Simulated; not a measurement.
# F6BaYCs2, PBE with spin-orbit coupling: a self-consistent calculation at fixed positions

Program: an electronic-structure code (development build), plane waves with its own PAW datasets. The cell is a known structure type with other elements put in, at an estimated volume. It was generated, and needn't be a real material.

## Input

Lengths are in Å, energies in eV and positions fractional. Keys for the starting density, mixing and convergence are left out.

```yaml
crystal:
  lattice:
    - [0.0, 4.773244, 4.773244]
    - [4.773244, 0.0, 4.773244]
    - [4.773244, 4.773244, 0.0]
  atoms:
    - { symbol: F, position: [0.775, 0.225, 0.225] }
    - { symbol: F, position: [0.225, 0.775, 0.225] }
    - { symbol: F, position: [0.225, 0.775, 0.775] }
    - { symbol: F, position: [0.775, 0.225, 0.775] }
    - { symbol: F, position: [0.225, 0.225, 0.775] }
    - { symbol: F, position: [0.775, 0.775, 0.225] }
    - { symbol: Ba, position: [0.5, 0.5, 0.5] }
    - { symbol: "Y", position: [0.0, 0.0, 0.0] }
    - { symbol: Cs, position: [0.25, 0.25, 0.25] }
    - { symbol: Cs, position: [0.75, 0.75, 0.75] }
kpoints:
  mp_grid: { grid: [3, 3, 3], shift: [0.0, 0.0, 0.0] }
magnetization:
  noncollinear: true
  spin_orbit: true
scf:
  occupations: { method: methfessel_paxton, width: 0.0304 }
hamiltonian:
  pseudopotentials: { kind: paw_fr }
  xc: pbe
basis:
  ecutwfc: 420
```

## Result

- Free energy: -26019.3740 eV per cell, -2601.9374 eV per atom (its zero depends on the PAW datasets)
- Energy extrapolated to zero smearing: -26019.3736 eV per cell
- Valence electrons: 81
- k-points at the start of the run: 4
- Spin: spinor wavefunctions, with every site's spin moment under 0.01 μB

Electrons near each atom are the smooth valence density's integral over a sphere (radii in Å: F 0.96, Ba 1.40, Y 1.40, Cs 1.40). The spheres may overlap, only waves up to 11 Å⁻¹ are summed, and the values aren't ionic charges.

| Atom | Electrons |
|---|---|
| F 1 | 6.72 |
| F 2 | 6.72 |
| F 3 | 6.72 |
| F 4 | 6.72 |
| F 5 | 6.72 |
| F 6 | 6.72 |
| Ba 7 | 7.37 |
| Y 8 | 9.18 |
| Cs 9 | 6.69 |
| Cs 10 | 6.69 |

Long-wave Fourier components of the smooth valence density, as its integral over the cell times exp(-iG·r), in electrons:

| h k l | d, Å | Re | Im |
|---|---|---|---|
| 0 0 1 | 5.512 | 7.66 | 0.00 |
| 0 1 0 | 5.512 | 7.66 | 0.00 |
| 1 0 0 | 5.512 | 7.66 | 0.00 |
| 1 1 1 | 5.512 | 7.66 | 0.00 |
| 0 1 1 | 4.773 | 16.3 | 0.00 |
| 1 0 1 | 4.773 | 16.3 | 0.00 |
| 1 1 0 | 4.773 | 16.3 | 0.00 |
| 1 2 1 | 3.375 | 6.91 | 0.00 |
| 2 1 1 | 3.375 | 6.91 | 0.00 |
| 0 1 -1 | 3.375 | 6.91 | 0.00 |
| 1 0 -1 | 3.375 | 6.91 | 0.00 |
| 1 1 2 | 3.375 | 6.91 | 0.00 |
| 1 -1 0 | 3.375 | 6.91 | 0.00 |
| 0 1 2 | 2.878 | 0.29 | 0.00 |

This state isn't known to be the ground state.
